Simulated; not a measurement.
# Gd2NiCl5Ba, PBE: a self-consistent calculation at fixed positions

Program: an electronic-structure code (development build), plane waves with its own PAW datasets. The cell is a known structure type with other elements put in, then strained and with its atoms displaced. It was generated, and needn't be a real material.

## Input

Lengths are in Å, energies in eV and positions fractional. Keys for the starting density, mixing and convergence are left out.

```yaml
crystal:
  lattice:
    - [0.066887, 6.686314, -0.130156]
    - [4.313365, 0.043385, -0.033385]
    - [2.240805, 3.493003, -6.844158]
  atoms:
    - { symbol: Gd, position: [0.177209, 0.225442, 0.609518] }
    - { symbol: Gd, position: [0.774697, 0.771014, 0.418269] }
    - { symbol: Ni, position: [0.985721, 0.491865, 0.998451] }
    - { symbol: Cl, position: [0.371628, 0.569791, 0.700529] }
    - { symbol: Cl, position: [0.89641, 0.658053, 0.703557] }
    - { symbol: Cl, position: [0.618757, 0.379189, 0.297563] }
    - { symbol: Cl, position: [0.086622, 0.304556, 0.307162] }
    - { symbol: Cl, position: [0.032644, 0.992057, 0.004743] }
    - { symbol: Ba, position: [0.490376, 0.00115, 0.997888] }
kpoints:
  mp_grid: { grid: [3, 5, 3], shift: [0.0, 0.5, 0.0] }
magnetization:
  spin_polarized: false
scf:
  occupations: { method: fermi_dirac }
  lower_state_search: "off"
hamiltonian:
  pseudopotentials: { kind: paw }
  xc: pbe
basis:
  ecutwfc: 420
```

## Result

- Free energy: -35849.4829 eV per cell, -3983.2759 eV per atom (its zero depends on the PAW datasets)
- Energy extrapolated to zero smearing: -35848.6351 eV per cell
- Valence electrons: 99
- k-points at the start of the run: 23
- Spin: not polarised

Electrons near each atom are the smooth valence density's integral over a sphere (radii in Å: Gd 1.40, Ni 1.38, Cl 1.28, Ba 1.40). The spheres may overlap, only waves up to 11 Å⁻¹ are summed, and the values aren't ionic charges.

| Atom | Electrons |
|---|---|
| Gd 1 | 16.10 |
| Gd 2 | 16.06 |
| Ni 3 | 17.84 |
| Cl 4 | 6.44 |
| Cl 5 | 6.36 |
| Cl 6 | 6.36 |
| Cl 7 | 6.32 |
| Cl 8 | 6.51 |
| Ba 9 | 7.36 |

Long-wave Fourier components of the smooth valence density, as its integral over the cell times exp(-iG·r), in electrons:

| h k l | d, Å | Re | Im |
|---|---|---|---|
| 0 0 1 | 6.758 | -2.83 | 2.47 |
| 1 0 1 | 6.083 | 25.0 | 0.47 |
| 1 0 0 | 5.901 | 25.5 | 1.48 |
| 0 1 1 | 4.126 | -3.22 | -2.73 |
| 0 1 0 | 4.091 | -13.8 | -2.39 |
| 1 0 2 | 3.803 | -6.34 | 0.62 |
| 1 0 -1 | 3.671 | -5.93 | -4.29 |
| 1 1 1 | 3.656 | 3.53 | -2.56 |
| 1 -1 0 | 3.591 | 11.6 | 1.10 |
| 0 0 2 | 3.379 | 17.8 | -0.98 |
| 2 0 1 | 3.341 | 28.6 | 5.38 |
| 1 1 2 | 3.261 | -28.3 | -3.55 |
| 1 -1 1 | 3.182 | -35.1 | -2.90 |
| 1 1 0 | 3.172 | -32.9 | -5.73 |

This state isn't known to be the ground state.
